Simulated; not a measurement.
# Ag2Fe2S4, r2SCAN +U: a self-consistent calculation at fixed positions

Program: an electronic-structure code (development build), plane waves with its own PAW datasets. The cell is disordered. It was generated, and needn't be a real material.

## Input

Lengths are in Å, energies in eV and positions fractional. Keys for the starting density, mixing and convergence are left out.

```yaml
crystal:
  lattice:
    - [5.639026, -0.71374, 0.71246]
    - [0.025475, 6.001898, 0.316211]
    - [-1.456636, 0.388036, 4.92304]
  atoms:
    - { symbol: Ag, position: [0.721715, 0.827003, 0.916341] }
    - { symbol: Ag, position: [0.595715, 0.547111, 0.43352] }
    - { symbol: Fe, position: [0.78665, 0.095273, 0.389888] }
    - { symbol: Fe, position: [0.457318, 0.237514, 0.907212] }
    - { symbol: S, position: [0.182665, 0.769334, 0.209349] }
    - { symbol: S, position: [0.049603, 0.420272, 0.959556] }
    - { symbol: S, position: [0.214024, 0.801375, 0.712365] }
    - { symbol: S, position: [0.270485, 0.156323, 0.384871] }
kpoints:
  mp_grid: { grid: [3, 3, 4], shift: [0.0, 0.5, 0.5] }
magnetization:
  spin_polarized: false
scf:
  occupations: { method: fermi_dirac, width: 0.0512 }
  lower_state_search: "off"
hamiltonian:
  pseudopotentials: { kind: paw }
  xc: r2scan
  hubbard:
    projectors: all-electron-ortho-atomic
    sites: [{ species: Fe, l: d, u_eff: 1.18 }]
basis:
  ecutwfc: 500
```

## Result

- Free energy: -27790.0388 eV per cell, -3473.7548 eV per atom (its zero depends on the PAW datasets)
- Energy extrapolated to zero smearing: -27790.0031 eV per cell
- Valence electrons: 94
- k-points at the start of the run: 18
- Spin: not polarised

Electrons near each atom are the smooth valence density's integral over a sphere (radii in Å: Ag 1.40, Fe 1.40, S 1.32). The spheres may overlap, only waves up to 11 Å⁻¹ are summed, and the values aren't ionic charges.

| Atom | Electrons |
|---|---|
| Ag 1 | 17.87 |
| Ag 2 | 17.85 |
| Fe 3 | 14.84 |
| Fe 4 | 14.87 |
| S 5 | 5.07 |
| S 6 | 5.02 |
| S 7 | 5.05 |
| S 8 | 5.12 |

Eigenvalues of the Hubbard occupation matrices (for one spin):

- Fe 3 3d: 0.21 0.24 0.97 0.97 0.99
- Fe 4 3d: 0.20 0.28 0.94 0.97 0.98

Long-wave Fourier components of the smooth valence density, as its integral over the cell times exp(-iG·r), in electrons:

| h k l | d, Å | Re | Im |
|---|---|---|---|
| 0 1 0 | 5.937 | 5.28 | 0.45 |
| 1 0 0 | 5.621 | -20.3 | 21.0 |
| 0 0 1 | 5.045 | 1.18 | -1.44 |
| 1 -1 0 | 4.290 | 17.9 | 0.41 |
| 1 0 -1 | 4.087 | -3.85 | -1.36 |
| 0 1 1 | 4.066 | 3.00 | 4.48 |
| 1 1 0 | 3.901 | 0.42 | 12.1 |
| 0 1 -1 | 3.656 | 10.4 | 1.23 |
| 1 -1 -1 | 3.642 | -7.47 | -5.72 |
| 1 0 1 | 3.492 | 3.88 | -10.2 |
| 1 1 -1 | 3.145 | -22.2 | 32.6 |
| 1 1 1 | 3.030 | -34.7 | 0.21 |
| 1 -1 1 | 2.990 | 5.24 | -2.01 |
| 0 2 0 | 2.968 | -7.79 | -6.96 |

This state isn't known to be the ground state.
